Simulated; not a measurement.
# Se4Na2Fe2, PBE: a self-consistent calculation at fixed positions

Program: an electronic-structure code (development build), plane waves with its own PAW datasets. The cell is a known structure type with other elements put in, then strained and with its atoms displaced. It was generated, and needn't be a real material.

## Input

Lengths are in Å, energies in eV and positions fractional. Keys for the starting density, mixing and convergence are left out.

```yaml
crystal:
  lattice:
    - [0.004823, -0.037452, 5.523286]
    - [6.320314, 0.058631, 0.005582]
    - [3.208543, 5.492312, -2.796407]
  atoms:
    - { symbol: Se, position: [0.886089, 0.084643, 0.22742] }
    - { symbol: Se, position: [0.622562, 0.938976, 0.748834] }
    - { symbol: Se, position: [0.113849, 0.310569, 0.755447] }
    - { symbol: Se, position: [0.357245, 0.675394, 0.230564] }
    - { symbol: Na, position: [0.24665, 0.715883, 0.557157] }
    - { symbol: Na, position: [0.720692, 0.274988, 0.453484] }
    - { symbol: Fe, position: [0.991127, 0.988282, 0.993184] }
    - { symbol: Fe, position: [0.45636, 0.986598, 0.990588] }
kpoints:
  mp_grid: { grid: [4, 4, 4], shift: [0.5, 0.0, 0.5] }
magnetization:
  spin_polarized: false
scf:
  occupations: { method: fermi_dirac }
  lower_state_search: "off"
hamiltonian:
  pseudopotentials: { kind: paw }
  xc: pbe
basis:
  ecutwfc: 420
```

## Result

- Free energy: -33811.6486 eV per cell, -4226.4561 eV per atom (its zero depends on the PAW datasets)
- Energy extrapolated to zero smearing: -33811.5154 eV per cell
- Valence electrons: 114
- k-points at the start of the run: 32
- Spin: not polarised

Electrons near each atom are the smooth valence density's integral over a sphere (radii in Å: Se 1.40, Na 1.40, Fe 1.40). The spheres may overlap, only waves up to 11 Å⁻¹ are summed, and the values aren't ionic charges.

| Atom | Electrons |
|---|---|
| Se 1 | 15.12 |
| Se 2 | 15.24 |
| Se 3 | 15.32 |
| Se 4 | 15.33 |
| Na 5 | 8.55 |
| Na 6 | 8.66 |
| Fe 7 | 16.32 |
| Fe 8 | 16.12 |

Long-wave Fourier components of the smooth valence density, as its integral over the cell times exp(-iG·r), in electrons:

| h k l | d, Å | Re | Im |
|---|---|---|---|
| 0 1 1 | 5.510 | 39.9 | 5.85 |
| 0 0 1 | 5.443 | 17.5 | 2.18 |
| 0 1 0 | 5.422 | 39.0 | -0.25 |
| 1 0 -1 | 4.953 | -0.26 | -2.44 |
| 1 0 0 | 4.898 | 1.61 | -4.25 |
| 1 1 0 | 4.163 | 17.2 | -2.33 |
| 1 -1 -1 | 4.155 | 15.1 | 2.27 |
| 1 -1 -2 | 3.339 | -15.8 | -46.9 |
| 1 1 1 | 3.310 | -9.13 | -47.9 |
| 1 1 -1 | 3.303 | -9.87 | 38.6 |
| 1 -1 0 | 3.267 | -15.0 | 39.1 |
| 0 1 2 | 3.172 | 19.9 | 4.05 |
| 0 2 1 | 3.160 | 1.93 | 4.05 |
| 0 1 -1 | 3.122 | 19.7 | -0.59 |

This state isn't known to be the ground state.
